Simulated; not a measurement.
# Br6As2, PBE: a self-consistent calculation at fixed positions

Program: an electronic-structure code (development build), plane waves with its own PAW datasets. The cell is a known structure type with other elements put in, at an estimated volume. It was generated, and needn't be a real material.

## Input

Lengths are in Å, energies in eV and positions fractional. Keys for the starting density, mixing and convergence are left out.

```yaml
crystal:
  lattice:
    - [7.626147, 0.0, 0.0]
    - [-3.813073, 6.604438, 0.0]
    - [0.0, 0.0, 4.32006]
  atoms:
    - { symbol: Br, position: [0.38506, 0.29878, 0.25] }
    - { symbol: Br, position: [0.08628, 0.38506, 0.75] }
    - { symbol: Br, position: [0.70122, 0.08628, 0.25] }
    - { symbol: Br, position: [0.61494, 0.70122, 0.75] }
    - { symbol: Br, position: [0.91372, 0.61494, 0.25] }
    - { symbol: Br, position: [0.29878, 0.91372, 0.75] }
    - { symbol: As, position: [0.3333, 0.6667, 0.25] }
    - { symbol: As, position: [0.6666, 0.3333, 0.75] }
kpoints:
  mp_grid: { grid: [3, 3, 4], shift: [0.0, 0.0, 0.0] }
magnetization:
  spin_polarized: false
scf:
  occupations: { method: fermi_dirac, width: 0.1092 }
  lower_state_search: "off"
hamiltonian:
  pseudopotentials: { kind: paw }
  xc: pbe
basis:
  ecutwfc: 420
```

## Result

- Free energy: -26411.8217 eV per cell, -3301.4777 eV per atom (its zero depends on the PAW datasets)
- Energy extrapolated to zero smearing: -26411.8200 eV per cell
- Valence electrons: 72
- k-points at the start of the run: 15
- Spin: not polarised

Electrons near each atom are the smooth valence density's integral over a sphere (radii in Å: Br 1.40, As 1.40). The spheres may overlap, only waves up to 11 Å⁻¹ are summed, and the values aren't ionic charges.

| Atom | Electrons |
|---|---|
| Br 1 | 5.95 |
| Br 2 | 5.95 |
| Br 3 | 5.95 |
| Br 4 | 5.95 |
| Br 5 | 5.95 |
| Br 6 | 5.95 |
| As 7 | 13.31 |
| As 8 | 13.31 |

Long-wave Fourier components of the smooth valence density, as the integral over the cell of the density times exp(-iG·r), in electrons:

| h k l | d, Å | Re | Im |
|---|---|---|---|
| 0 1 0 | 6.604 | -15.6 | 0.00 |
| 1 0 0 | 6.604 | -15.6 | 0.00 |
| 1 -1 0 | 6.604 | -15.6 | 0.00 |
| 1 1 0 | 3.813 | 13.2 | 0.01 |
| 1 -2 0 | 3.813 | 13.2 | 0.01 |
| 2 -1 0 | 3.813 | 13.2 | 0.01 |
| 0 1 1 | 3.615 | 12.8 | 0.00 |
| 0 1 -1 | 3.615 | -12.8 | 0.00 |
| 1 0 1 | 3.615 | -12.8 | -0.01 |
| 1 0 -1 | 3.615 | 12.8 | 0.01 |
| 1 -1 1 | 3.615 | 12.8 | 0.01 |
| 1 -1 -1 | 3.615 | -12.8 | -0.01 |
| 0 2 0 | 3.302 | -11.8 | 0.00 |
| 2 0 0 | 3.302 | -11.8 | -0.01 |

This state isn't known to be the ground state.
